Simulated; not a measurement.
# La2Ge4Si2Li, RPBE: a self-consistent calculation at fixed positions

Program: an electronic-structure code (development build), plane waves with its own PAW datasets. The cell is strained, with displaced atoms. It was generated, and needn't be a real material.

## Input

Lengths are in Å, energies in eV and positions fractional. Keys for the starting density, mixing and convergence are left out.

```yaml
crystal:
  lattice:
    - [4.186668, -0.101946, 0.00123]
    - [2.352335, -10.538245, 0.020354]
    - [-0.001296, 0.00819, -4.489125]
  atoms:
    - { symbol: La, position: [0.191839, 0.679981, 0.941009] }
    - { symbol: La, position: [0.824607, 0.329949, 0.953883] }
    - { symbol: Ge, position: [0.090052, 0.876602, 0.481943] }
    - { symbol: Ge, position: [0.970938, 0.103673, 0.494092] }
    - { symbol: Ge, position: [0.495461, 0.094815, 0.023119] }
    - { symbol: Ge, position: [0.503396, 0.908101, 0.995753] }
    - { symbol: Si, position: [0.320337, 0.446633, 0.483557] }
    - { symbol: Si, position: [0.707328, 0.556915, 0.491761] }
    - { symbol: Li, position: [0.982775, 0.988711, 0.975808] }
kpoints:
  mp_grid: { grid: [5, 2, 4], shift: [0.0, 0.5, 0.0] }
magnetization:
  spin_polarized: false
scf:
  occupations: { method: gaussian, width: 0.0124 }
  lower_state_search: "off"
hamiltonian:
  pseudopotentials: { kind: paw }
  xc: rpbe
basis:
  ecutwfc: 420
```

## Result

- Free energy: -31205.6746 eV per cell, -3467.2972 eV per atom (its zero depends on the PAW datasets)
- Energy extrapolated to zero smearing: -31205.6740 eV per cell
- Valence electrons: 89
- k-points at the start of the run: 20
- Spin: not polarised

Electrons near each atom are the smooth valence density's integral over a sphere (radii in Å: La 1.40, Ge 1.40, Si 1.40, Li 1.40). The spheres may overlap, only waves up to 11 Å⁻¹ are summed, and the values aren't ionic charges.

| Atom | Electrons |
|---|---|
| La 1 | 8.25 |
| La 2 | 8.19 |
| Ge 3 | 12.95 |
| Ge 4 | 12.87 |
| Ge 5 | 13.40 |
| Ge 6 | 13.42 |
| Si 7 | 3.36 |
| Si 8 | 3.39 |
| Li 9 | 3.98 |

Long-wave Fourier components of the smooth valence density, as its integral over the cell times exp(-iG·r), in electrons:

| h k l | d, Å | Re | Im |
|---|---|---|---|
| 0 1 0 | 10.478 | 29.7 | 1.63 |
| 0 2 0 | 5.239 | 10.5 | 1.07 |
| 0 0 1 | 4.489 | 10.4 | 1.29 |
| 1 1 0 | 4.141 | 12.0 | -2.83 |
| 0 1 -1 | 4.132 | 3.65 | 2.54 |
| 0 1 1 | 4.121 | 1.66 | -4.47 |
| 1 0 0 | 4.064 | 3.61 | -3.94 |
| 1 2 0 | 3.669 | -5.33 | 1.06 |
| 1 -1 0 | 3.514 | -13.6 | -2.56 |
| 0 3 0 | 3.493 | -4.84 | -2.43 |
| 0 2 -1 | 3.415 | 0.09 | 2.73 |
| 0 2 1 | 3.403 | -1.18 | -1.87 |
| 1 1 -1 | 3.046 | -28.8 | 0.73 |
| 1 1 1 | 3.042 | -27.1 | 3.85 |

This state isn't known to be the ground state.
